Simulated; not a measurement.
# Te8Se4, r2SCAN: a self-consistent calculation at fixed positions

Program: an electronic-structure code (development build), plane waves with its own PAW datasets. The cell is a slab in vacuum. It was generated, and needn't be a real material.

## Input

Lengths are in Å, energies in eV and positions fractional. Keys for the starting density, mixing and convergence are left out.

```yaml
crystal:
  lattice:
    - [15.182972, 0.0, 0.0]
    - [-0.462441, 6.654796, 0.0]
    - [0.0, 0.0, 15.297908]
  atoms:
    - { symbol: Te, position: [0.299706, 0.545542, 0.166871] }
    - { symbol: Te, position: [0.61473, 0.413807, 0.083432] }
    - { symbol: Te, position: [0.054802, 0.613753, 0.19364] }
    - { symbol: Te, position: [0.885945, 0.467824, 0.040862] }
    - { symbol: Te, position: [0.120929, 0.052387, 0.062701] }
    - { symbol: Te, position: [0.797944, 0.865188, 0.133178] }
    - { symbol: Se, position: [0.423285, 0.286632, 0.196835] }
    - { symbol: Se, position: [0.482061, 0.697458, 0.049586] }
    - { symbol: Te, position: [0.413184, 0.057614, 0.044726] }
    - { symbol: Te, position: [0.543256, 0.962746, 0.200359] }
    - { symbol: Se, position: [0.965435, 0.180614, 0.165786] }
    - { symbol: Se, position: [0.999434, 0.854785, 0.047674] }
kpoints:
  mp_grid: { grid: [2, 3, 1], shift: [0.5, 0.5, 0.0] }
magnetization:
  spin_polarized: false
scf:
  occupations: { method: fermi_dirac }
  lower_state_search: "off"
hamiltonian:
  pseudopotentials: { kind: paw }
  xc: r2scan
basis:
  ecutwfc: 500
```

## Result

- Free energy: -77859.9609 eV per cell, -6488.3301 eV per atom (its zero depends on the PAW datasets)
- Energy extrapolated to zero smearing: -77859.7197 eV per cell
- Valence electrons: 192
- k-points at the start of the run: 3
- Spin: not polarised

Electrons near each atom are the smooth valence density's integral over a sphere (radii in Å: Te 1.40, Se 1.40). The spheres may overlap, only waves up to 11 Å⁻¹ are summed, and the values aren't ionic charges.

| Atom | Electrons |
|---|---|
| Te 1 | 13.90 |
| Te 2 | 13.81 |
| Te 3 | 13.85 |
| Te 4 | 13.82 |
| Te 5 | 14.22 |
| Te 6 | 13.82 |
| Se 7 | 14.78 |
| Se 8 | 14.73 |
| Te 9 | 13.91 |
| Te 10 | 13.85 |
| Se 11 | 14.63 |
| Se 12 | 15.14 |

Long-wave Fourier components of the smooth valence density, as its integral over the cell times exp(-iG·r), in electrons:

| h k l | d, Å | Re | Im |
|---|---|---|---|
| 0 0 1 | 15.298 | 129 | -115 |
| 1 0 0 | 15.146 | -0.98 | -4.88 |
| 1 0 1 | 10.763 | -2.52 | 4.30 |
| 1 0 -1 | 10.763 | 9.01 | -2.54 |
| 0 0 2 | 7.649 | 16.1 | -122 |
| 2 0 0 | 7.573 | 62.2 | 20.3 |
| 1 0 2 | 6.828 | 7.40 | 6.03 |
| 1 0 -2 | 6.828 | 6.74 | 10.2 |
| 2 0 1 | 6.787 | 51.4 | -19.9 |
| 2 0 -1 | 6.787 | 30.9 | 49.1 |
| 0 1 0 | 6.655 | 6.35 | 5.34 |
| 1 -1 0 | 6.254 | 8.79 | -9.46 |
| 0 1 1 | 6.102 | 5.41 | 7.11 |
| 0 1 -1 | 6.102 | 8.57 | 8.63 |

This state isn't known to be the ground state.
